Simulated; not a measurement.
# Se4Cm2, PBE: a self-consistent calculation at fixed positions

Program: an electronic-structure code (development build), plane waves with its own PAW datasets. The cell matches entry 9008340 of the Crystallography Open Database, at 1.020 times its volume per atom.

## Input

Lengths are in Å, energies in eV and positions fractional. Keys for the starting density, mixing and convergence are left out.

```yaml
crystal:
  lattice:
    - [4.123724, 0.0, 0.0]
    - [0.0, 4.123724, 0.0]
    - [0.0, 0.0, 8.425647]
  atoms:
    - { symbol: Se, position: [0.0, 0.0, 0.0] }
    - { symbol: Se, position: [0.5, 0.5, 0.0] }
    - { symbol: Se, position: [0.5, 0.0, 0.63] }
    - { symbol: Se, position: [0.0, 0.5, 0.37] }
    - { symbol: Cm, position: [0.5, 0.0, 0.27] }
    - { symbol: Cm, position: [0.0, 0.5, 0.73] }
kpoints:
  mp_grid: { grid: [5, 5, 2], shift: [0.0, 0.0, 0.5] }
magnetization:
  spin_polarized: false
scf:
  occupations: { method: fermi_dirac }
  lower_state_search: "off"
hamiltonian:
  pseudopotentials: { kind: paw }
  xc: pbe
basis:
  ecutwfc: 420
```

## Result

- Free energy: -54264.3549 eV per cell, -9044.0592 eV per atom (its zero depends on the PAW datasets)
- Energy extrapolated to zero smearing: -54263.6960 eV per cell
- Valence electrons: 100
- k-points at the start of the run: 6
- Spin: not polarised

Electrons near each atom are the smooth valence density's integral over a sphere (radii in Å: Se 1.40, Cm 1.40). The spheres may overlap, only waves up to 11 Å⁻¹ are summed, and the values aren't ionic charges.

| Atom | Electrons |
|---|---|
| Se 1 | 14.92 |
| Se 2 | 14.92 |
| Se 3 | 15.03 |
| Se 4 | 15.03 |
| Cm 5 | 15.46 |
| Cm 6 | 15.46 |

Long-wave Fourier components of the smooth valence density, as its integral over the cell times exp(-iG·r), in electrons:

| h k l | d, Å | Re | Im |
|---|---|---|---|
| 0 0 1 | 8.426 | 5.38 | 0.00 |
| 0 0 2 | 4.213 | -0.33 | 0.00 |
| 0 1 1 | 3.704 | 0.00 | -5.01 |
| 0 1 -1 | 3.704 | 0.00 | 5.01 |
| 1 0 1 | 3.704 | 0.00 | 5.01 |
| 1 0 -1 | 3.704 | 0.00 | -5.01 |
| 0 1 2 | 2.947 | 0.00 | -16.9 |
| 0 1 -2 | 2.947 | 0.00 | 16.9 |
| 1 0 2 | 2.947 | 0.00 | 16.9 |
| 1 0 -2 | 2.947 | 0.00 | -16.9 |
| 1 1 0 | 2.916 | -18.7 | 0.00 |
| 1 -1 0 | 2.916 | -18.7 | 0.00 |
| 0 0 3 | 2.808 | 43.2 | 0.00 |
| 1 1 1 | 2.756 | 36.7 | 0.00 |

This state isn't known to be the ground state.
